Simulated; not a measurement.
# SbAu2Pb, HSE06: a self-consistent calculation at fixed positions

Program: an electronic-structure code (development build), plane waves with its own PAW datasets. The cell is a known structure type with other elements put in, at an estimated volume, with no exact symmetry. It was generated, and needn't be a real material.

## Input

Lengths are in Å, energies in eV and positions fractional. Keys for the starting density, mixing and convergence are left out.

```yaml
crystal:
  lattice:
    - [0.11075183, 3.72012749, 3.76535411]
    - [3.65094115, 0.08992434, 3.78618161]
    - [3.64800401, 3.73801884, 0.09286148]
  atoms:
    - { symbol: Sb, position: [0.497589, 0.507181, 0.520139] }
    - { symbol: Au, position: [0.244648, 0.26361, 0.243169] }
    - { symbol: Au, position: [0.752153, 0.74332, 0.747392] }
    - { symbol: Pb, position: [0.019666, 0.98709, 0.004514] }
kpoints:
  mp_grid: { grid: [3, 3, 3], shift: [0, 0, 0] }
magnetization:
  spin_polarized: false
scf:
  occupations: { method: fermi_dirac }
hamiltonian:
  pseudopotentials: { kind: paw }
  xc: hse06
basis:
  ecutwfc: 420
```

## Result

The hybrid ran on the mesh above. Its free energy and density were then corrected to a 4×4×4 mesh, by adding the change that a PBE run showed between the two meshes.

- Free energy: -44702.9383 eV per cell, -11175.7346 eV per atom (its zero depends on the PAW datasets)
- Valence electrons: 67
- k-points at the start of the run: 14
- Spin: not polarised

Electrons near each atom are the smooth valence density's integral over a sphere (radii in Å: Sb 1.40, Au 1.40, Pb 1.40). The spheres may overlap, only waves up to 11 Å⁻¹ are summed, and the values aren't ionic charges.

| Atom | Electrons |
|---|---|
| Sb 1 | 12.86 |
| Au 2 | 17.75 |
| Au 3 | 17.74 |
| Pb 4 | 11.88 |

Long-wave Fourier components of the smooth valence density, as its integral over the cell times exp(-iG·r), in electrons:

| h k l | d, Å | Re | Im |
|---|---|---|---|
| 1 1 1 | 4.349 | -0.34 | 1.06 |
| 0 1 0 | 4.209 | -3.17 | 1.33 |
| 0 0 1 | 4.206 | -0.80 | 1.13 |
| 1 0 0 | 4.175 | -0.66 | -1.36 |
| 1 1 0 | 3.728 | -8.25 | -0.37 |
| 1 0 1 | 3.682 | -8.34 | -3.58 |
| 0 1 1 | 3.592 | -8.25 | -1.47 |
| 2 1 1 | 2.644 | 34.9 | -1.76 |
| 1 2 1 | 2.627 | 34.6 | -1.58 |
| 1 1 2 | 2.610 | 34.2 | -1.80 |
| 0 1 -1 | 2.595 | 34.2 | 0.26 |
| 1 0 -1 | 2.548 | 33.5 | 0.09 |
| 1 -1 0 | 2.534 | 33.2 | -0.14 |
| 2 2 1 | 2.275 | -2.55 | 0.65 |

This state isn't known to be the ground state.
